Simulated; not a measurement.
# Si4Co2Tb2, a composed functional: a self-consistent calculation at fixed positions

Program: an electronic-structure code (development build), plane waves with its own PAW datasets. The cell matches entry 1534004 of the Crystallography Open Database, at 1.048 times its volume per atom.

## Input

Lengths are in Å, energies in eV and positions fractional. Keys for the starting density, mixing and convergence are left out.

```yaml
crystal:
  lattice:
    - [2.04653989, 8.27251145, 0.0]
    - [2.04653989, -8.27251145, 0.0]
    - [0.0, 0.0, -4.03009369]
  atoms:
    - { symbol: Si, position: [0.7502, 0.2498, 0.75] }
    - { symbol: Si, position: [0.2498, 0.7502, 0.25] }
    - { symbol: Co, position: [0.3246, 0.6754, 0.75] }
    - { symbol: Co, position: [0.6754, 0.3246, 0.25] }
    - { symbol: Tb, position: [0.1054, 0.8946, 0.75] }
    - { symbol: Tb, position: [0.8946, 0.1054, 0.25] }
    - { symbol: Si, position: [0.4478, 0.5522, 0.75] }
    - { symbol: Si, position: [0.5522, 0.4478, 0.25] }
kpoints:
  mp_grid: { grid: [5, 5, 5], shift: [0.0, 0.0, 0.5] }
magnetization:
  spin_polarized: false
scf:
  occupations: { method: gaussian, width: 0.0399 }
  lower_state_search: standard
hamiltonian:
  pseudopotentials: { kind: paw }
  xc: { exchange: r2scan, correlation: pbesol }
basis:
  ecutwfc: 500
```

## Result

- Free energy: -32767.0182 eV per cell, -4095.8773 eV per atom (its zero depends on the PAW datasets)
- Energy extrapolated to zero smearing: -32767.0149 eV per cell
- Valence electrons: 88
- k-points at the start of the run: 27
- Spin: not polarised

Electrons near each atom are the smooth valence density's integral over a sphere (radii in Å: Si 1.40, Co 1.39, Tb 1.40). The spheres may overlap, only waves up to 11 Å⁻¹ are summed, and the values aren't ionic charges.

| Atom | Electrons |
|---|---|
| Si 1 | 3.56 |
| Si 2 | 3.56 |
| Co 3 | 17.32 |
| Co 4 | 17.32 |
| Tb 5 | 16.78 |
| Tb 6 | 16.78 |
| Si 7 | 3.73 |
| Si 8 | 3.73 |

Long-wave Fourier components of the smooth valence density, as its integral over the cell times exp(-iG·r), in electrons:

| h k l | d, Å | Re | Im |
|---|---|---|---|
| 1 -1 0 | 8.273 | -12.2 | 0.00 |
| 2 -2 0 | 4.136 | -28.6 | 0.00 |
| 0 1 0 | 3.973 | 5.21 | 0.00 |
| 1 0 0 | 3.973 | 5.21 | 0.00 |
| 1 -1 1 | 3.623 | 1.01 | 0.00 |
| 1 -1 -1 | 3.623 | -1.01 | 0.00 |
| 1 -2 0 | 3.287 | 14.8 | 0.00 |
| 2 -1 0 | 3.287 | 14.8 | 0.00 |
| 2 -2 1 | 2.886 | 32.4 | 0.00 |
| 2 -2 -1 | 2.886 | -32.4 | 0.00 |
| 0 1 1 | 2.829 | -34.2 | 0.00 |
| 0 1 -1 | 2.829 | 34.2 | 0.00 |
| 1 0 1 | 2.829 | 34.2 | 0.00 |
| 1 0 -1 | 2.829 | -34.2 | 0.00 |

This state isn't known to be the ground state.
